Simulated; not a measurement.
# Mg2Ti2O6, a composed functional: a self-consistent calculation at fixed positions

Program: an electronic-structure code (development build), plane waves with its own PAW datasets. The cell is strained, with displaced atoms. It was generated, and needn't be a real material.

## Input

Lengths are in Å, energies in eV and positions fractional. Keys for the starting density, mixing and convergence are left out.

```yaml
crystal:
  lattice:
    - [2.797325, 4.56726, -0.096097]
    - [-2.396084, 4.335603, -0.112671]
    - [-2.514639, 1.257495, 4.618012]
  atoms:
    - { symbol: Mg, position: [0.350298, 0.289729, 0.073693] }
    - { symbol: Mg, position: [0.637615, 0.708472, 0.92808] }
    - { symbol: Ti, position: [0.151764, 0.709978, 0.422579] }
    - { symbol: Ti, position: [0.857322, 0.269762, 0.570694] }
    - { symbol: O, position: [0.561886, 0.2056, 0.746067] }
    - { symbol: O, position: [0.232332, 0.807673, 0.742167] }
    - { symbol: O, position: [0.950271, 0.499966, 0.730911] }
    - { symbol: O, position: [0.437598, 0.796451, 0.258177] }
    - { symbol: O, position: [0.766234, 0.174558, 0.263613] }
    - { symbol: O, position: [0.051014, 0.512184, 0.274027] }
kpoints:
  mp_grid: { grid: [3, 3, 2], shift: [0, 0, 0] }
magnetization:
  spin_polarized: false
scf:
  occupations: { method: fermi_dirac }
hamiltonian:
  pseudopotentials: { kind: paw }
  xc: { exchange: pbesol, correlation: pbesol, exx: { coeff: 0.29 } }
basis:
  ecutwfc: 420
```

## Result

The hybrid ran on the mesh above. Its free energy and density were then corrected to a 4×5×4 mesh, by adding the change that a PBEsol run showed between the two meshes.

- Free energy: -12190.0554 eV per cell, -1219.0055 eV per atom (its zero depends on the PAW datasets)
- Valence electrons: 80
- k-points at the start of the run: 10
- Spin: not polarised

Electrons near each atom are the smooth valence density's integral over a sphere (radii in Å: Mg 1.40, Ti 1.40, O 0.95). The spheres may overlap, only waves up to 11 Å⁻¹ are summed, and the values aren't ionic charges.

| Atom | Electrons |
|---|---|
| Mg 1 | 9.49 |
| Mg 2 | 9.41 |
| Ti 3 | 11.97 |
| Ti 4 | 11.58 |
| O 5 | 5.74 |
| O 6 | 5.80 |
| O 7 | 5.75 |
| O 8 | 5.75 |
| O 9 | 5.79 |
| O 10 | 5.83 |

Long-wave Fourier components of the smooth valence density, as the integral over the cell of the density times exp(-iG·r), in electrons:

| h k l | d, Å | Re | Im |
|---|---|---|---|
| 0 0 1 | 4.657 | -4.18 | -0.35 |
| 1 0 0 | 4.396 | 2.04 | -0.74 |
| 1 1 0 | 4.286 | 3.36 | 1.02 |
| 0 1 1 | 4.080 | 1.96 | 0.15 |
| 1 0 -1 | 3.904 | -10.5 | -0.18 |
| 0 1 0 | 3.718 | -10.1 | 0.41 |
| 1 1 1 | 3.666 | -10.1 | -0.40 |
| 1 1 -1 | 2.810 | -21.3 | -0.91 |
| 1 0 1 | 2.773 | -22.5 | -0.30 |
| 2 1 0 | 2.673 | 13.9 | 1.40 |
| 0 1 2 | 2.672 | -21.2 | -1.67 |
| 1 -1 -1 | 2.589 | 14.7 | -0.99 |
| 1 2 1 | 2.473 | 12.9 | 1.83 |
| 1 0 -2 | 2.413 | -0.78 | 0.35 |

This state isn't known to be the ground state.
